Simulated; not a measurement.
# Zr4C2S2, Hartree-Fock: a self-consistent calculation at fixed positions

Program: an electronic-structure code (development build), plane waves with its own PAW datasets. The cell matches entry 9008972 of the Crystallography Open Database, at 1.016 times its volume per atom.

## Input

Lengths are in Å, energies in eV and positions fractional. Keys for the starting density, mixing and convergence are left out.

```yaml
crystal:
  lattice:
    - [1.706884, 2.956407, 0.0]
    - [-1.706884, 2.956407, 0.0]
    - [0.0, 0.0, 12.173359]
  atoms:
    - { symbol: Zr, position: [0.33333, 0.33334, 0.099] }
    - { symbol: Zr, position: [0.66666, 0.66667, 0.599] }
    - { symbol: Zr, position: [0.33333, 0.33334, 0.401] }
    - { symbol: Zr, position: [0.66667, 0.66667, 0.901] }
    - { symbol: C, position: [0.0, 0.0, 0.0] }
    - { symbol: C, position: [0.0, 0.0, 0.5] }
    - { symbol: S, position: [0.66667, 0.66666, 0.25] }
    - { symbol: S, position: [0.33334, 0.33333, 0.75] }
kpoints:
  mp_grid: { grid: [4, 4, 1], shift: [0, 0, 0] }
magnetization:
  spin_polarized: false
scf:
  occupations: { method: gaussian, width: 0.2657 }
hamiltonian:
  pseudopotentials: { kind: paw }
  xc: hf
basis:
  ecutwfc: 420
```

## Result

The hybrid ran on the mesh above. Its free energy and density were then corrected to a 6×6×2 mesh, by adding the change that a PBE run showed between the two meshes.

- Free energy: -18824.7523 eV per cell, -2353.0940 eV per atom (its zero depends on the PAW datasets)
- Valence electrons: 68
- k-points at the start of the run: 4
- Spin: not polarised

Electrons near each atom are the smooth valence density's integral over a sphere (radii in Å: Zr 1.40, C 1.06, S 1.32). The spheres may overlap, only waves up to 11 Å⁻¹ are summed, and the values aren't ionic charges.

| Atom | Electrons |
|---|---|
| Zr 1 | 10.04 |
| Zr 2 | 10.04 |
| Zr 3 | 10.04 |
| Zr 4 | 10.04 |
| C 5 | 4.02 |
| C 6 | 4.02 |
| S 7 | 5.69 |
| S 8 | 5.69 |

Long-wave Fourier components of the smooth valence density, as its integral over the cell times exp(-iG·r), in electrons:

| h k l | d, Å | Re | Im |
|---|---|---|---|
| 0 0 2 | 6.087 | 10.1 | 0.00 |
| 0 0 4 | 3.043 | -7.93 | 0.00 |
| 0 1 0 | 2.956 | -9.05 | 0.00 |
| 1 0 0 | 2.956 | -9.05 | 0.00 |
| 1 1 0 | 2.956 | -9.05 | 0.00 |
| 0 1 1 | 2.873 | -6.77 | 0.00 |
| 0 1 -1 | 2.873 | 6.77 | 0.00 |
| 1 0 1 | 2.873 | -6.77 | 0.00 |
| 1 0 -1 | 2.873 | 6.77 | 0.00 |
| 1 1 1 | 2.873 | 6.77 | 0.00 |
| 1 1 -1 | 2.873 | -6.77 | 0.00 |
| 0 1 2 | 2.659 | 3.16 | 0.00 |
| 0 1 -2 | 2.659 | 3.16 | 0.00 |
| 1 0 2 | 2.659 | 3.16 | 0.00 |

This state isn't known to be the ground state.
